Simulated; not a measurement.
# YbSi2, r2SCAN: a self-consistent calculation at fixed positions

Program: an electronic-structure code (development build), plane waves with its own PAW datasets. The cell matches entry 1541295 of the Crystallography Open Database, at 1.037 times its volume per atom.

## Input

Lengths are in Å, energies in eV and positions fractional. Keys for the starting density, mixing and convergence are left out.

```yaml
crystal:
  lattice:
    - [1.903924, 3.297692, 0.0]
    - [-1.903924, 3.297692, 0.0]
    - [0.0, 0.0, 4.141979]
  atoms:
    - { symbol: Yb, position: [0.0, 0.0, 0.0] }
    - { symbol: Si, position: [0.3333, 0.3334, 0.5] }
    - { symbol: Si, position: [0.6666, 0.6667, 0.5] }
kpoints:
  mp_grid: { grid: [6, 6, 4], shift: [0.0, 0.0, 0.0] }
magnetization:
  spin_polarized: false
scf:
  occupations: { method: cold, width: 0.0332 }
  lower_state_search: "off"
hamiltonian:
  pseudopotentials: { kind: paw }
  xc: r2scan
basis:
  ecutwfc: 500
```

## Result

- Free energy: -15085.2823 eV per cell, -5028.4274 eV per atom (its zero depends on the PAW datasets)
- Energy extrapolated to zero smearing: -15085.2826 eV per cell
- Valence electrons: 32
- k-points at the start of the run: 39
- Spin: not polarised

Electrons near each atom are the smooth valence density's integral over a sphere (radii in Å: Yb 1.40, Si 1.40). The spheres may overlap, only waves up to 11 Å⁻¹ are summed, and the values aren't ionic charges.

| Atom | Electrons |
|---|---|
| Yb 1 | 22.18 |
| Si 2 | 3.98 |
| Si 3 | 3.98 |

Long-wave Fourier components of the smooth valence density, as its integral over the cell times exp(-iG·r), in electrons:

| h k l | d, Å | Re | Im |
|---|---|---|---|
| 0 0 1 | 4.142 | 15.1 | 0.00 |
| 0 1 0 | 3.298 | 15.9 | 0.00 |
| 1 0 0 | 3.298 | 15.9 | 0.00 |
| 1 1 0 | 3.298 | 15.9 | 0.00 |
| 0 1 1 | 2.580 | 15.5 | 0.00 |
| 0 1 -1 | 2.580 | 15.5 | 0.00 |
| 1 0 1 | 2.580 | 15.5 | 0.00 |
| 1 0 -1 | 2.580 | 15.5 | 0.00 |
| 1 1 1 | 2.580 | 15.5 | 0.00 |
| 1 1 -1 | 2.580 | 15.5 | 0.00 |
| 0 0 2 | 2.071 | 12.5 | 0.00 |
| 1 -1 0 | 1.904 | 11.1 | 0.00 |
| 1 2 0 | 1.904 | 11.1 | 0.00 |
| 2 1 0 | 1.904 | 11.1 | 0.00 |

This state isn't known to be the ground state.
